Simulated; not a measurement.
# W2Fe2O8, PBE +U: a self-consistent calculation at fixed positions

Program: an electronic-structure code (development build), plane waves with its own PAW datasets. The cell matches entry 1568792 of the Crystallography Open Database, at 1.022 times its volume per atom.

## Input

Lengths are in Å, energies in eV and positions fractional. Keys for the starting density, mixing and convergence are left out.

```yaml
crystal:
  lattice:
    - [4.96858547, 0.0, 0.0]
    - [0.0, 5.7656549, 0.0]
    - [-0.00746327, 0.0, 4.98928321]
  atoms:
    - { symbol: W, position: [0.0, 0.17719, 0.25] }
    - { symbol: W, position: [0.0, 0.82281, 0.75] }
    - { symbol: Fe, position: [0.5, 0.32171, 0.75] }
    - { symbol: Fe, position: [0.5, 0.67829, 0.25] }
    - { symbol: O, position: [0.1518, 0.1974, 0.8882] }
    - { symbol: O, position: [0.8482, 0.1974, 0.6118] }
    - { symbol: O, position: [0.8482, 0.8026, 0.1118] }
    - { symbol: O, position: [0.1518, 0.8026, 0.3882] }
    - { symbol: O, position: [0.22834, 0.28754, 0.29937] }
    - { symbol: O, position: [0.77166, 0.28754, 0.20063] }
    - { symbol: O, position: [0.77166, 0.71246, 0.70063] }
    - { symbol: O, position: [0.22834, 0.71246, 0.79937] }
kpoints:
  mp_grid: { grid: [4, 3, 4], shift: [0.5, 0.5, 0.5] }
magnetization:
  spin_polarized: true
scf:
  occupations: { method: gaussian, width: 0.0146 }
hamiltonian:
  pseudopotentials: { kind: paw }
  xc: pbe
  hubbard:
    projectors: all-electron-ortho-atomic
    sites:
      - { species: Fe, l: d, u_eff: 5.76 }
      - { species: W, l: d, u_eff: 3.19 }
basis:
  ecutwfc: 420
```

## Result

- Free energy: -34212.6855 eV per cell, -2851.0571 eV per atom (its zero depends on the PAW datasets)
- Energy extrapolated to zero smearing: -34212.6855 eV per cell
- Valence electrons: 108
- k-points at the start of the run: 24 (the crystal's symmetry wasn't imposed)
- Spin: collinear
- Total spin moment of the cell: about 0.0 μB

Electrons near each atom are the smooth valence density's integral over a sphere (radii in Å: W 1.40, Fe 1.40, O 0.95). The spheres may overlap, only waves up to 11 Å⁻¹ are summed, and the values aren't ionic charges. The spin moments are the program's own, from other spheres that don't overlap.

| Atom | Electrons | Spin moment, μB |
|---|---|---|
| W 1 | 18.08 | 0.00 |
| W 2 | 18.08 | 0.00 |
| Fe 3 | 15.07 | 3.31 |
| Fe 4 | 15.07 | -3.31 |
| O 5 | 5.78 | 0.04 |
| O 6 | 5.78 | 0.04 |
| O 7 | 5.78 | -0.04 |
| O 8 | 5.78 | -0.04 |
| O 9 | 6.90 | 0.00 |
| O 10 | 6.90 | 0.00 |
| O 11 | 6.90 | 0.00 |
| O 12 | 6.90 | 0.00 |

Long-wave Fourier components of the smooth valence density, as the integral over the cell of the density times exp(-iG·r), in electrons:

| h k l | d, Å | Re | Im |
|---|---|---|---|
| 0 1 0 | 5.766 | -0.17 | 0.00 |
| 1 0 0 | 4.969 | 9.40 | 0.00 |
| 0 1 1 | 3.773 | 0.42 | 0.00 |
| 0 1 -1 | 3.773 | -0.42 | 0.00 |
| 1 1 0 | 3.764 | 21.9 | 0.00 |
| 1 -1 0 | 3.764 | 21.9 | 0.00 |
| 1 1 -1 | 3.006 | 23.7 | 0.00 |
| 1 -1 -1 | 3.006 | -23.7 | 0.00 |
| 1 1 1 | 3.003 | -34.7 | 0.00 |
| 1 -1 1 | 3.003 | 34.7 | 0.00 |
| 0 2 0 | 2.883 | -51.8 | 0.00 |
| 0 2 1 | 2.496 | -12.1 | 0.00 |
| 0 2 -1 | 2.496 | 12.1 | 0.00 |
| 0 0 2 | 2.495 | -42.2 | 0.00 |

This state isn't known to be the ground state.
